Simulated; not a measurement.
# BTi3La, PBE with spin-orbit coupling: a self-consistent calculation at fixed positions

Program: an electronic-structure code (development build), plane waves with its own PAW datasets. The cell is a known structure type with other elements put in, at an estimated volume. It was generated, and needn't be a real material.

## Input

Lengths are in Å, energies in eV and positions fractional. Keys for the starting density, mixing and convergence are left out.

```yaml
crystal:
  lattice:
    - [4.223726, 0.0, 0.0]
    - [0.0, 4.223726, 0.0]
    - [0.0, 0.0, 4.223726]
  atoms:
    - { symbol: B, position: [0.5, 0.5, 0.5] }
    - { symbol: Ti, position: [0.0, 0.5, 0.5], spin: 1, spin_axis: [0.0, 0.0, 1.0] }
    - { symbol: Ti, position: [0.5, 0.0, 0.5], spin: 1, spin_axis: [0.0, 0.0, 1.0] }
    - { symbol: Ti, position: [0.5, 0.5, 0.0], spin: 1, spin_axis: [0.0, 0.0, 1.0] }
    - { symbol: La, position: [0.0, 0.0, 0.0] }
kpoints:
  mp_grid: { grid: [4, 4, 4], shift: [0.5, 0.5, 0.5] }
magnetization:
  noncollinear: true
  spin_orbit: true
scf:
  occupations: { method: fermi_dirac, width: 0.048 }
hamiltonian:
  pseudopotentials: { kind: paw_fr }
  xc: pbe
basis:
  ecutwfc: 420
```

## Result

- Free energy: -13908.9864 eV per cell, -2781.7973 eV per atom (its zero depends on the PAW datasets)
- Energy extrapolated to zero smearing: -13908.9679 eV per cell
- Valence electrons: 50
- k-points at the start of the run: 6
- Spin: spinor wavefunctions, with every site's spin moment under 0.01 μB

Electrons near each atom are the smooth valence density's integral over a sphere (radii in Å: B 1.15, Ti 1.40, La 1.40). The spheres may overlap, only waves up to 11 Å⁻¹ are summed, and the values aren't ionic charges.

| Atom | Electrons |
|---|---|
| B 1 | 3.37 |
| Ti 2 | 11.33 |
| Ti 3 | 11.33 |
| Ti 4 | 11.33 |
| La 5 | 8.70 |

Long-wave Fourier components of the smooth valence density, as its integral over the cell times exp(-iG·r), in electrons:

| h k l | d, Å | Re | Im |
|---|---|---|---|
| 0 0 1 | 4.224 | -4.86 | 0.00 |
| 0 1 0 | 4.224 | -4.86 | 0.00 |
| 1 0 0 | 4.224 | -4.86 | 0.00 |
| 0 1 1 | 2.987 | -1.77 | 0.00 |
| 0 1 -1 | 2.987 | -1.77 | 0.00 |
| 1 0 1 | 2.987 | -1.77 | 0.00 |
| 1 0 -1 | 2.987 | -1.77 | 0.00 |
| 1 1 0 | 2.987 | -1.77 | 0.00 |
| 1 -1 0 | 2.987 | -1.77 | 0.00 |
| 1 1 1 | 2.439 | 19.7 | 0.00 |
| 1 1 -1 | 2.439 | 19.7 | 0.00 |
| 1 -1 1 | 2.439 | 19.7 | 0.00 |
| 1 -1 -1 | 2.439 | 19.7 | 0.00 |
| 0 0 2 | 2.112 | 17.8 | 0.00 |

This state isn't known to be the ground state.
